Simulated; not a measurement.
# Li2Br4Cs2, PBE: a self-consistent calculation at fixed positions

Program: an electronic-structure code (development build), plane waves with its own PAW datasets. The cell is a slab in vacuum. It was generated, and needn't be a real material.

## Input

Lengths are in Å, energies in eV and positions fractional. Keys for the starting density, mixing and convergence are left out.

```yaml
crystal:
  lattice:
    - [9.807295, 0.0, 0.0]
    - [-0.162707, -7.502725, 0.0]
    - [0.0, 0.0, 18.38062063]
  atoms:
    - { symbol: Li, position: [0.081675, 0.229135, 0.53689076] }
    - { symbol: Li, position: [0.317174, 0.773574, 0.46244358] }
    - { symbol: Br, position: [0.231146, 0.00164, 0.51901984] }
    - { symbol: Br, position: [0.228892, 0.540083, 0.49986082] }
    - { symbol: Br, position: [0.591351, 0.727031, 0.48296073] }
    - { symbol: Br, position: [0.837223, 0.237318, 0.51742224] }
    - { symbol: Cs, position: [0.945823, 0.757172, 0.47728097] }
    - { symbol: Cs, position: [0.539599, 0.266062, 0.53755642] }
kpoints:
  mp_grid: { grid: [2, 3, 1], shift: [0.5, 0.0, 0.0] }
magnetization:
  spin_polarized: true
scf:
  occupations: { method: fermi_dirac }
hamiltonian:
  pseudopotentials: { kind: paw }
  xc: pbe
efield:
  axis: 3
  dipole_correction: true
basis:
  ecutwfc: 420
```

## Result

- Free energy: -22894.9049 eV per cell, -2861.8631 eV per atom (its zero depends on the PAW datasets)
- Energy extrapolated to zero smearing: -22894.9049 eV per cell
- Valence electrons: 52
- k-points at the start of the run: 3
- Spin: collinear, with every site's spin moment under 0.01 μB

Electrons near each atom are the smooth valence density's integral over a sphere (radii in Å: Li 1.40, Br 1.40, Cs 1.40). The spheres may overlap, only waves up to 11 Å⁻¹ are summed, and the values aren't ionic charges.

| Atom | Electrons |
|---|---|
| Li 1 | 2.74 |
| Li 2 | 3.32 |
| Br 3 | 6.19 |
| Br 4 | 6.18 |
| Br 5 | 6.07 |
| Br 6 | 6.13 |
| Cs 7 | 6.70 |
| Cs 8 | 6.71 |

Long-wave Fourier components of the smooth valence density, as its integral over the cell times exp(-iG·r), in electrons:

| h k l | d, Å | Re | Im |
|---|---|---|---|
| 0 0 1 | 18.381 | -50.1 | 1.60 |
| 1 0 0 | 9.805 | 0.46 | -3.00 |
| 0 0 2 | 9.190 | 44.9 | -2.87 |
| 1 0 1 | 8.651 | -0.35 | 2.12 |
| 1 0 -1 | 8.651 | -0.81 | 3.86 |
| 0 1 0 | 7.503 | 0.04 | 1.56 |
| 0 1 1 | 6.946 | 4.97 | -0.93 |
| 0 1 -1 | 6.946 | -4.99 | -2.35 |
| 1 0 2 | 6.705 | 0.46 | -1.44 |
| 1 0 -2 | 6.705 | 1.30 | -4.43 |
| 0 0 3 | 6.127 | -37.4 | 3.60 |
| 1 -1 0 | 6.022 | -1.66 | -2.26 |
| 1 1 0 | 5.897 | 5.51 | 0.74 |
| 0 1 2 | 5.812 | -9.22 | 0.54 |

This state isn't known to be the ground state.
